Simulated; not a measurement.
# Pt4S16Cs8Nb4, LDA: a self-consistent calculation at fixed positions

Program: an electronic-structure code (development build), plane waves with its own PAW datasets. The cell is a slab in vacuum. It was generated, and needn't be a real material.

## Input

Lengths are in Å, energies in eV and positions fractional. Keys for the starting density, mixing and convergence are left out.

```yaml
crystal:
  lattice:
    - [13.257501, 0.0, 0.0]
    - [0.796086, 7.532059, 0.0]
    - [0.0, 0.0, 18.528403]
  atoms:
    - { symbol: Pt, position: [0.663821, 0.50161, 0.246459] }
    - { symbol: Pt, position: [0.559033, 0.224877, 0.528878] }
    - { symbol: Pt, position: [0.232024, 0.220975, 0.03978] }
    - { symbol: Pt, position: [0.132959, 0.939699, 0.320952] }
    - { symbol: S, position: [0.113131, 0.98966, 0.073881] }
    - { symbol: S, position: [0.011837, 0.703255, 0.359965] }
    - { symbol: S, position: [0.05826, 0.194653, 0.248045] }
    - { symbol: S, position: [0.951247, 0.915884, 0.533702] }
    - { symbol: S, position: [0.307221, 0.288963, 0.160679] }
    - { symbol: S, position: [0.20228, 0.994811, 0.442534] }
    - { symbol: S, position: [0.277287, 0.819061, 0.226194] }
    - { symbol: S, position: [0.182084, 0.54641, 0.509142] }
    - { symbol: S, position: [0.783943, 0.73684, 0.209448] }
    - { symbol: S, position: [0.674924, 0.454631, 0.496272] }
    - { symbol: S, position: [0.84791, 0.521649, 0.028764] }
    - { symbol: S, position: [0.743445, 0.235614, 0.318325] }
    - { symbol: S, position: [0.589666, 0.430072, 0.122525] }
    - { symbol: S, position: [0.508786, 0.156632, 0.405288] }
    - { symbol: S, position: [0.616644, 0.892098, 0.059945] }
    - { symbol: S, position: [0.518236, 0.59011, 0.338002] }
    - { symbol: Cs, position: [0.051001, 0.597272, 0.158528] }
    - { symbol: Cs, position: [0.948059, 0.32496, 0.447] }
    - { symbol: Cs, position: [0.37022, 0.699581, 0.055665] }
    - { symbol: Cs, position: [0.276363, 0.422966, 0.339104] }
    - { symbol: Cs, position: [0.855344, 0.124506, 0.125918] }
    - { symbol: Cs, position: [0.749456, 0.845572, 0.411355] }
    - { symbol: Cs, position: [0.531347, 0.029586, 0.226462] }
    - { symbol: Cs, position: [0.428838, 0.731746, 0.51006] }
    - { symbol: Nb, position: [0.712922, 0.639773, 0.106569] }
    - { symbol: Nb, position: [0.613839, 0.355962, 0.386716] }
    - { symbol: Nb, position: [0.18517, 0.083134, 0.176503] }
    - { symbol: Nb, position: [0.089621, 0.78535, 0.460993] }
kpoints:
  mp_grid: { grid: [2, 3, 1], shift: [0.5, 0.0, 0.0] }
magnetization:
  spin_polarized: false
scf:
  occupations: { method: gaussian, width: 0.0499 }
  lower_state_search: "off"
hamiltonian:
  pseudopotentials: { kind: paw }
  xc: lda
basis:
  ecutwfc: 420
```

## Result

- Free energy: -124721.8092 eV per cell, -3897.5565 eV per atom (its zero depends on the PAW datasets)
- Energy extrapolated to zero smearing: -124721.7770 eV per cell
- Valence electrons: 292
- k-points at the start of the run: 3
- Spin: not polarised

Electrons near each atom are the smooth valence density's integral over a sphere (radii in Å: Pt 1.40, S 1.32, Cs 1.40, Nb 1.40). The spheres may overlap, only waves up to 11 Å⁻¹ are summed, and the values aren't ionic charges.

| Atom | Electrons |
|---|---|
| Pt 1 | 16.81 |
| Pt 2 | 16.77 |
| Pt 3 | 16.76 |
| Pt 4 | 16.82 |
| S 5 | 5.33 |
| S 6 | 5.33 |
| S 7 | 5.40 |
| S 8 | 5.18 |
| S 9 | 5.26 |
| S 10 | 5.29 |
| S 11 | 5.20 |
| S 12 | 5.30 |
| S 13 | 5.31 |
| S 14 | 5.30 |
| S 15 | 5.17 |
| S 16 | 5.36 |
| S 17 | 5.19 |
| S 18 | 5.46 |
| S 19 | 5.22 |
| S 20 | 5.33 |
| Cs 21 | 6.66 |
| Cs 22 | 6.66 |
| Cs 23 | 6.66 |
| Cs 24 | 6.67 |
| Cs 25 | 6.66 |
| Cs 26 | 6.66 |
| Cs 27 | 6.67 |
| Cs 28 | 6.66 |
| Nb 29 | 11.45 |
| Nb 30 | 11.87 |
| Nb 31 | 11.64 |
| Nb 32 | 11.62 |

Long-wave Fourier components of the smooth valence density, as its integral over the cell times exp(-iG·r), in electrons:

| h k l | d, Å | Re | Im |
|---|---|---|---|
| 0 0 1 | 18.528 | -33.3 | -156 |
| 1 0 0 | 13.184 | -6.91 | -5.10 |
| 1 0 1 | 10.742 | 6.65 | -13.1 |
| 1 0 -1 | 10.742 | 8.75 | -7.75 |
| 0 0 2 | 9.264 | 30.1 | -14.3 |
| 1 0 2 | 7.580 | -4.32 | -1.73 |
| 1 0 -2 | 7.580 | -4.74 | -11.8 |
| 0 1 0 | 7.532 | -1.13 | -9.79 |
| 0 1 1 | 6.978 | -1.46 | -0.22 |
| 0 1 -1 | 6.978 | -0.24 | -2.46 |
| 1 1 0 | 6.858 | 27.5 | -20.4 |
| 2 0 0 | 6.592 | -22.2 | -77.3 |
| 1 1 1 | 6.431 | -77.8 | -59.2 |
| 1 1 -1 | 6.431 | -18.4 | -26.6 |

This state isn't known to be the ground state.
